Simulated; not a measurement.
# Gd2N2, a composed functional: a self-consistent calculation at fixed positions

Program: an electronic-structure code (development build), plane waves with its own PAW datasets. The cell is strained, with displaced atoms. It was generated, and needn't be a real material.

## Input

Lengths are in Å, energies in eV and positions fractional. Keys for the starting density, mixing and convergence are left out.

```yaml
crystal:
  lattice:
    - [-2.467693, 4.930946, 2.496804]
    - [2.536641, -0.000548, 2.566847]
    - [2.531067, 2.494648, 0.005025]
  atoms:
    - { symbol: Gd, position: [0.015248, 0.070466, 0.856027], spin: 7.0 }
    - { symbol: Gd, position: [0.499264, 0.54059, 0.03993], spin: 7.0 }
    - { symbol: "N", position: [0.207519, 0.794581, 0.425401] }
    - { symbol: "N", position: [0.771848, 0.245933, 0.501651] }
kpoints:
  mp_grid: { grid: [2, 4, 4], shift: [0, 0, 0] }
magnetization:
  spin_polarized: true
scf:
  occupations: { method: fermi_dirac, width: 0.0211 }
hamiltonian:
  pseudopotentials: { kind: paw }
  xc:
    exchange: pbe
    correlation: pbe
    exx: { coeff: 0.196, omega: 0.228 }
basis:
  ecutwfc: 420
```

## Result

The hybrid ran on the mesh above. Its free energy and density were then corrected to a 3×6×6 mesh, by adding the change that a PBE run showed between the two meshes.

- Free energy: -19441.4803 eV per cell, -4860.3701 eV per atom (its zero depends on the PAW datasets)
- Valence electrons: 46
- k-points at the start of the run: 20
- Spin: collinear
- Total spin moment of the cell: about 14.0 μB

Electrons near each atom are the smooth valence density's integral over a sphere (radii in Å: Gd 1.40, N 1.02). The spheres may overlap, only waves up to 11 Å⁻¹ are summed, and the values aren't ionic charges. The spin moments are the program's own, from other spheres that don't overlap.

| Atom | Electrons | Spin moment, μB |
|---|---|---|
| Gd 1 | 16.06 | 6.75 |
| Gd 2 | 15.71 | 6.93 |
| N 3 | 4.87 | -0.13 |
| N 4 | 4.85 | -0.13 |

Long-wave Fourier components of the smooth valence density, as its integral over the cell times exp(-iG·r), in electrons:

| h k l | d, Å | Re | Im |
|---|---|---|---|
| 1 0 0 | 5.730 | 1.89 | -1.37 |
| 0 1 0 | 3.081 | 0.49 | -2.03 |
| 0 1 1 | 3.054 | 0.90 | 9.91 |
| 1 0 1 | 3.017 | -5.84 | 9.25 |
| 1 -1 0 | 2.918 | 13.0 | 4.84 |
| 1 1 1 | 2.918 | 11.9 | -2.36 |
| 0 0 1 | 2.911 | 9.60 | 3.98 |
| 2 0 0 | 2.865 | 13.6 | -2.66 |
| 1 1 0 | 2.546 | 22.3 | -7.12 |
| 1 -1 -1 | 2.516 | 21.1 | -0.60 |
| 2 0 1 | 2.480 | 19.3 | 5.23 |
| 1 0 -1 | 2.312 | -3.17 | -8.81 |
| 2 1 1 | 2.303 | -1.71 | 5.35 |
| 2 -1 0 | 2.292 | -2.56 | -0.77 |

This state isn't known to be the ground state.
